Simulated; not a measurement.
# Tm2Ni2O6, PBE +U: a self-consistent calculation at fixed positions

Program: an electronic-structure code (development build), plane waves with its own PAW datasets. The cell is a known structure type with other elements put in, at an estimated volume. It was generated, and needn't be a real material.

## Input

Lengths are in Å, energies in eV and positions fractional. Keys for the starting density, mixing and convergence are left out.

```yaml
crystal:
  lattice:
    - [2.60126837, 1.50184356, 4.16615984]
    - [-2.60126837, 1.50184356, 4.16615984]
    - [0.0, -3.00368614, 4.16615984]
  atoms:
    - { symbol: Tm, position: [0.25, 0.25, 0.25], spin: 2.0 }
    - { symbol: Tm, position: [0.75, 0.75, 0.75], spin: 2.0 }
    - { symbol: Ni, position: [0.0, 0.0, 0.0], spin: 2.0 }
    - { symbol: Ni, position: [0.5, 0.5, 0.5], spin: 2.0 }
    - { symbol: O, position: [0.7968, 0.7032, 0.25] }
    - { symbol: O, position: [0.25, 0.7968, 0.7032] }
    - { symbol: O, position: [0.7032, 0.25, 0.7968] }
    - { symbol: O, position: [0.2032, 0.2968, 0.75] }
    - { symbol: O, position: [0.75, 0.2032, 0.2968] }
    - { symbol: O, position: [0.2968, 0.75, 0.2032] }
kpoints:
  mp_grid: { grid: [4, 4, 4], shift: [0.5, 0.5, 0.5] }
magnetization:
  spin_polarized: true
scf:
  occupations: { method: fermi_dirac, width: 0.0343 }
hamiltonian:
  pseudopotentials: { kind: paw }
  xc: pbe
  hubbard:
    projectors: all-electron-ortho-atomic
    sites:
      - { species: Ni, l: d, u_eff: 1.28 }
      - { species: Tm, l: f, u_eff: 3.36 }
basis:
  ecutwfc: 420
```

## Result

- Free energy: -40908.4746 eV per cell, -4090.8475 eV per atom (its zero depends on the PAW datasets)
- Energy extrapolated to zero smearing: -40908.4599 eV per cell
- Valence electrons: 118
- k-points at the start of the run: 32 (the crystal's symmetry wasn't imposed)
- Spin: collinear
- Total spin moment of the cell: about 4.7 μB

Electrons near each atom are the smooth valence density's integral over a sphere (radii in Å: Tm 1.40, Ni 1.38, O 0.95). The spheres may overlap, only waves up to 11 Å⁻¹ are summed, and the values aren't ionic charges. The spin moments are the program's own, from other spheres that don't overlap.

| Atom | Electrons | Spin moment, μB |
|---|---|---|
| Tm 1 | 20.75 | 1.81 |
| Tm 2 | 20.75 | 1.81 |
| Ni 3 | 19.53 | 0.45 |
| Ni 4 | 19.53 | 0.45 |
| O 5 | 5.77 | 0.02 |
| O 6 | 5.76 | 0.03 |
| O 7 | 5.77 | 0.02 |
| O 8 | 5.77 | 0.02 |
| O 9 | 5.77 | 0.02 |
| O 10 | 5.76 | 0.03 |

Long-wave Fourier components of the smooth valence density, as the integral over the cell of the density times exp(-iG·r), in electrons:

| h k l | d, Å | Re | Im |
|---|---|---|---|
| 1 1 0 | 3.655 | 3.61 | 0.01 |
| 0 1 1 | 3.655 | 3.61 | 0.00 |
| 1 0 1 | 3.655 | 3.61 | 0.00 |
| 0 1 -1 | 2.601 | 44.7 | -0.01 |
| 1 0 -1 | 2.601 | 44.7 | -0.01 |
| 1 -1 0 | 2.601 | 44.7 | 0.00 |
| 1 2 1 | 2.568 | 45.7 | 0.00 |
| 2 1 1 | 2.568 | 45.7 | 0.00 |
| 1 1 2 | 2.568 | 45.7 | 0.01 |
| 1 2 0 | 2.207 | 7.87 | 0.00 |
| 2 1 0 | 2.207 | -7.87 | 0.00 |
| 0 1 2 | 2.207 | 7.87 | 0.00 |
| 1 0 2 | 2.207 | -7.87 | 0.00 |
| 0 2 1 | 2.207 | -7.88 | 0.00 |

This state isn't known to be the ground state. An open f shell has many self-consistent states, and a run often ends in a higher one.
